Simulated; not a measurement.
# Hf2In2Te2, HSE06: a self-consistent calculation at fixed positions

Program: an electronic-structure code (development build), plane waves with its own PAW datasets. The cell is a known structure type with other elements put in, then strained and with its atoms displaced. It was generated, and needn't be a real material.

## Input

Lengths are in Å, energies in eV and positions fractional. Keys for the starting density, mixing and convergence are left out.

```yaml
crystal:
  lattice:
    - [3.868338, -0.008347, -0.071209]
    - [-0.008347, 3.866219, -0.049159]
    - [-0.188792, -0.130333, 10.108125]
  atoms:
    - { symbol: Hf, position: [0.047953, 0.441888, 0.189858] }
    - { symbol: Hf, position: [0.550377, 0.021907, 0.795999] }
    - { symbol: In, position: [0.026732, 0.934111, 0.997126] }
    - { symbol: In, position: [0.503113, 0.512894, 0.01371] }
    - { symbol: Te, position: [0.047551, 0.526317, 0.630617] }
    - { symbol: Te, position: [0.506948, 0.019739, 0.370908] }
kpoints:
  mp_grid: { grid: [3, 3, 1], shift: [0, 0, 0] }
magnetization:
  spin_polarized: false
scf:
  occupations: { method: gaussian, width: 0.0365 }
hamiltonian:
  pseudopotentials: { kind: paw }
  xc: hse06
basis:
  ecutwfc: 420
```

## Result

The hybrid ran on the mesh above. Its free energy and density were then corrected to a 5×5×2 mesh, by adding the change that a PBE run showed between the two meshes.

- Free energy: -56613.8989 eV per cell, -9435.6498 eV per atom (its zero depends on the PAW datasets)
- Valence electrons: 110
- k-points at the start of the run: 5
- Spin: not polarised

Electrons near each atom are the smooth valence density's integral over a sphere (radii in Å: Hf 1.40, In 1.40, Te 1.40). The spheres may overlap, only waves up to 11 Å⁻¹ are summed, and the values aren't ionic charges.

| Atom | Electrons |
|---|---|
| Hf 1 | 23.96 |
| Hf 2 | 23.75 |
| In 3 | 12.12 |
| In 4 | 12.13 |
| Te 5 | 14.06 |
| Te 6 | 14.02 |

Long-wave Fourier components of the smooth valence density, as its integral over the cell times exp(-iG·r), in electrons:

| h k l | d, Å | Re | Im |
|---|---|---|---|
| 0 0 1 | 10.100 | 20.0 | -0.02 |
| 0 0 2 | 5.050 | -15.2 | -4.49 |
| 1 0 0 | 3.866 | -0.46 | -3.97 |
| 0 1 0 | 3.865 | 0.39 | -4.92 |
| 1 0 -1 | 3.656 | 10.3 | 18.3 |
| 0 1 -1 | 3.641 | 4.21 | -19.5 |
| 0 1 1 | 3.579 | -8.17 | 20.7 |
| 1 0 1 | 3.567 | -6.41 | -17.9 |
| 0 0 3 | 3.367 | 0.99 | -6.10 |
| 1 0 -2 | 3.127 | 11.6 | 36.5 |
| 0 1 -2 | 3.108 | -2.78 | -31.4 |
| 0 1 2 | 3.032 | -3.17 | 51.1 |
| 1 0 2 | 3.016 | -8.00 | -38.9 |
| 1 -1 0 | 2.740 | -32.9 | 10.0 |

This state isn't known to be the ground state.
